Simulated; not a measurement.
# C3Al6N2, a composed functional: a self-consistent calculation at fixed positions

Program: an electronic-structure code (development build), plane waves with its own PAW datasets. The cell is strained, with displaced atoms. It was generated, and needn't be a real material.

## Input

Lengths are in Å, energies in eV and positions fractional. Keys for the starting density, mixing and convergence are left out.

```yaml
crystal:
  lattice:
    - [1.600549, 2.77276, -0.018187]
    - [-1.591736, 2.767671, -0.015144]
    - [-0.015442, -1.925864, 13.229797]
  atoms:
    - { symbol: C, position: [0.993693, 0.999241, 0.000472] }
    - { symbol: Al, position: [0.796764, 0.816438, 0.423286] }
    - { symbol: Al, position: [0.188544, 0.193001, 0.574221] }
    - { symbol: Al, position: [0.682204, 0.695298, 0.075753] }
    - { symbol: Al, position: [0.309932, 0.322056, 0.927724] }
    - { symbol: C, position: [0.13459, 0.139102, 0.40074] }
    - { symbol: C, position: [0.871926, 0.867384, 0.592576] }
    - { symbol: Al, position: [0.082801, 0.099395, 0.251584] }
    - { symbol: Al, position: [0.919895, 0.9203, 0.746373] }
    - { symbol: "N", position: [0.725062, 0.748481, 0.219095] }
    - { symbol: "N", position: [0.261543, 0.254899, 0.778328] }
kpoints:
  mp_grid: { grid: [6, 6, 2], shift: [0.5, 0.0, 0.5] }
magnetization:
  spin_polarized: false
scf:
  occupations: { method: fermi_dirac }
  lower_state_search: "off"
hamiltonian:
  pseudopotentials: { kind: paw }
  xc:
    exchange: { pbe: { weight: 1.0, kappa: 1.183, mu: 0.1138 } }
    correlation: pbe
basis:
  ecutwfc: 420
```

## Result

- Free energy: -4623.6299 eV per cell, -420.3300 eV per atom (its zero depends on the PAW datasets)
- Energy extrapolated to zero smearing: -4623.6016 eV per cell
- Valence electrons: 40
- k-points at the start of the run: 36
- Spin: not polarised

Electrons near each atom are the smooth valence density's integral over a sphere (radii in Å: C 1.06, Al 1.40, N 1.02). The spheres may overlap, only waves up to 11 Å⁻¹ are summed, and the values aren't ionic charges.

| Atom | Electrons |
|---|---|
| C 1 | 3.99 |
| Al 2 | 3.43 |
| Al 3 | 3.45 |
| Al 4 | 2.94 |
| Al 5 | 2.85 |
| C 6 | 4.20 |
| C 7 | 4.20 |
| Al 8 | 3.36 |
| Al 9 | 3.29 |
| N 10 | 5.11 |
| N 11 | 5.08 |

Long-wave Fourier components of the smooth valence density, as its integral over the cell times exp(-iG·r), in electrons:

| h k l | d, Å | Re | Im |
|---|---|---|---|
| 0 0 1 | 13.218 | -0.92 | -0.23 |
| 0 0 2 | 6.609 | -1.55 | -0.12 |
| 0 0 3 | 4.406 | 0.63 | -0.06 |
| 0 0 4 | 3.304 | 4.45 | -0.19 |
| 1 1 -1 | 2.766 | 5.59 | -0.14 |
| 1 0 0 | 2.762 | 5.20 | 0.00 |
| 0 1 0 | 2.755 | 5.72 | -0.06 |
| 1 0 -1 | 2.746 | -5.57 | -0.14 |
| 1 1 0 | 2.739 | -5.31 | -0.12 |
| 0 1 -1 | 2.737 | -5.33 | 0.18 |
| 1 1 -2 | 2.676 | 3.84 | 0.62 |
| 1 0 1 | 2.662 | 3.63 | 0.41 |
| 0 1 1 | 2.658 | 3.76 | 0.02 |
| 0 0 5 | 2.644 | 11.7 | 0.69 |

This state isn't known to be the ground state.
